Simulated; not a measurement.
# O2Ba4Ni4Bi4, r2SCAN: a self-consistent calculation at fixed positions

Program: an electronic-structure code (development build), plane waves with its own PAW datasets. The cell is a known structure type with other elements put in, then strained and with its atoms displaced. It was generated, and needn't be a real material.

## Input

Lengths are in Å, energies in eV and positions fractional. Keys for the starting density, mixing and convergence are left out.

```yaml
crystal:
  lattice:
    - [2.412691, 3.978875, -0.047009]
    - [-2.228401, 3.872475, -0.139715]
    - [0.387904, -0.451085, 20.109401]
  atoms:
    - { symbol: O, position: [0.301402, 0.397818, 0.75102] }
    - { symbol: O, position: [0.721801, 0.658321, 0.262538] }
    - { symbol: Ba, position: [0.964705, 0.031932, 0.985313] }
    - { symbol: Ba, position: [0.963496, 0.04279, 0.502646] }
    - { symbol: Ni, position: [0.354275, 0.347, 0.6558] }
    - { symbol: Ni, position: [0.689501, 0.654862, 0.149934] }
    - { symbol: Ni, position: [0.327265, 0.301805, 0.863858] }
    - { symbol: Ni, position: [0.670584, 0.606094, 0.351519] }
    - { symbol: Bi, position: [0.338608, 0.340641, 0.38718] }
    - { symbol: Bi, position: [0.671356, 0.674965, 0.895213] }
    - { symbol: Bi, position: [0.324828, 0.31056, 0.098011] }
    - { symbol: Bi, position: [0.694962, 0.659251, 0.607945] }
    - { symbol: Ba, position: [0.028889, 0.025618, 0.259229] }
    - { symbol: Ba, position: [0.959119, 0.077846, 0.757468] }
kpoints:
  mp_grid: { grid: [5, 5, 1], shift: [0.0, 0.0, 0.0] }
magnetization:
  spin_polarized: false
scf:
  occupations: { method: gaussian, width: 0.0806 }
  lower_state_search: "off"
hamiltonian:
  pseudopotentials: { kind: paw }
  xc: r2scan
total_charge: 1
basis:
  ecutwfc: 500
```

## Result

- Free energy: -98034.5592 eV per cell, -7002.4685 eV per atom (its zero depends on the PAW datasets)
- Energy extrapolated to zero smearing: -98034.5446 eV per cell
- Valence electrons: 183
- k-points at the start of the run: 13
- Spin: not polarised

Electrons near each atom are the smooth valence density's integral over a sphere (radii in Å: O 0.95, Ba 1.40, Ni 1.38, Bi 1.40). The spheres may overlap, only waves up to 11 Å⁻¹ are summed, and the values aren't ionic charges.

| Atom | Electrons |
|---|---|
| O 1 | 5.60 |
| O 2 | 5.64 |
| Ba 3 | 7.43 |
| Ba 4 | 7.38 |
| Ni 5 | 17.45 |
| Ni 6 | 17.14 |
| Ni 7 | 17.34 |
| Ni 8 | 17.74 |
| Bi 9 | 12.95 |
| Bi 10 | 13.04 |
| Bi 11 | 12.83 |
| Bi 12 | 12.90 |
| Ba 13 | 7.40 |
| Ba 14 | 7.38 |

Long-wave Fourier components of the smooth valence density, as its integral over the cell times exp(-iG·r), in electrons:

| h k l | d, Å | Re | Im |
|---|---|---|---|
| 0 0 1 | 20.080 | 2.08 | 0.75 |
| 0 0 2 | 10.040 | -18.0 | 5.95 |
| 0 0 3 | 6.694 | 7.45 | 4.05 |
| 0 0 4 | 5.020 | -58.6 | 1.68 |
| 1 0 0 | 4.075 | -29.9 | 5.79 |
| 0 0 5 | 4.016 | -12.1 | 4.25 |
| 1 0 1 | 4.003 | 28.2 | -5.20 |
| 1 0 -1 | 3.985 | -26.8 | -1.42 |
| 1 1 0 | 3.919 | -34.3 | -3.34 |
| 0 1 0 | 3.909 | -40.6 | -9.62 |
| 1 1 -1 | 3.882 | 21.5 | 0.95 |
| 0 1 -1 | 3.879 | -20.5 | -5.24 |
| 1 1 1 | 3.813 | -40.3 | -0.44 |
| 0 1 1 | 3.795 | 31.6 | 2.28 |

This state isn't known to be the ground state.
